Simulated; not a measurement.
# Pt2Ni2Lu, r2SCAN with spin-orbit coupling: a self-consistent calculation at fixed positions

Program: an electronic-structure code (development build), plane waves with its own PAW datasets. The cell is a known structure type with other elements put in, then strained and with its atoms displaced. It was generated, and needn't be a real material.

## Input

Lengths are in Å, energies in eV and positions fractional. Keys for the starting density, mixing and convergence are left out.

```yaml
crystal:
  lattice:
    - [0.079526, 4.017644, 0.066482]
    - [3.826699, 0.079526, -0.036057]
    - [1.996949, 1.967759, -4.773428]
  atoms:
    - { symbol: Pt, position: [0.398846, 0.346629, 0.247016] }
    - { symbol: Pt, position: [0.569709, 0.58497, 0.750384] }
    - { symbol: Ni, position: [0.801109, 0.236933, 0.4321] }
    - { symbol: Ni, position: [0.253438, 0.728578, 0.533649] }
    - { symbol: Lu, position: [0.975278, 0.991718, 0.970341] }
kpoints:
  mp_grid: { grid: [5, 5, 4], shift: [0.0, 0.5, 0.5] }
magnetization:
  noncollinear: true
  spin_orbit: true
scf:
  occupations: { method: fermi_dirac }
hamiltonian:
  pseudopotentials: { kind: paw_fr }
  xc: r2scan
basis:
  ecutwfc: 500
```

## Result

- Free energy: -51429.5206 eV per cell, -10285.9041 eV per atom (its zero depends on the PAW datasets)
- Energy extrapolated to zero smearing: -51429.4488 eV per cell
- Valence electrons: 97
- k-points at the start of the run: 50
- Spin: spinor wavefunctions, with every site's spin moment under 0.01 μB

Electrons near each atom are the smooth valence density's integral over a sphere (radii in Å: Pt 1.40, Ni 1.38, Lu 1.40). The spheres may overlap, only waves up to 11 Å⁻¹ are summed, and the values aren't ionic charges.

| Atom | Electrons |
|---|---|
| Pt 1 | 17.70 |
| Pt 2 | 17.83 |
| Ni 3 | 18.51 |
| Ni 4 | 18.98 |
| Lu 5 | 22.90 |

Long-wave Fourier components of the smooth valence density, as its integral over the cell times exp(-iG·r), in electrons:

| h k l | d, Å | Re | Im |
|---|---|---|---|
| 0 0 1 | 4.786 | -9.17 | 0.65 |
| 1 0 0 | 3.747 | 1.33 | 0.05 |
| 1 0 1 | 3.657 | 9.78 | 4.65 |
| 0 1 1 | 3.575 | -6.80 | -1.18 |
| 0 1 0 | 3.527 | 0.17 | -3.00 |
| 1 1 1 | 2.827 | 7.75 | 11.4 |
| 1 -1 0 | 2.713 | 10.3 | 6.55 |
| 1 0 -1 | 2.540 | 13.6 | 3.44 |
| 0 1 2 | 2.474 | 39.4 | 13.6 |
| 1 0 2 | 2.457 | 16.2 | 8.75 |
| 1 1 0 | 2.444 | 43.2 | 3.08 |
| 0 1 -1 | 2.427 | 34.3 | 0.37 |
| 1 1 2 | 2.424 | 29.6 | 9.99 |
| 1 -1 -1 | 2.399 | 38.5 | -9.89 |

This state isn't known to be the ground state.
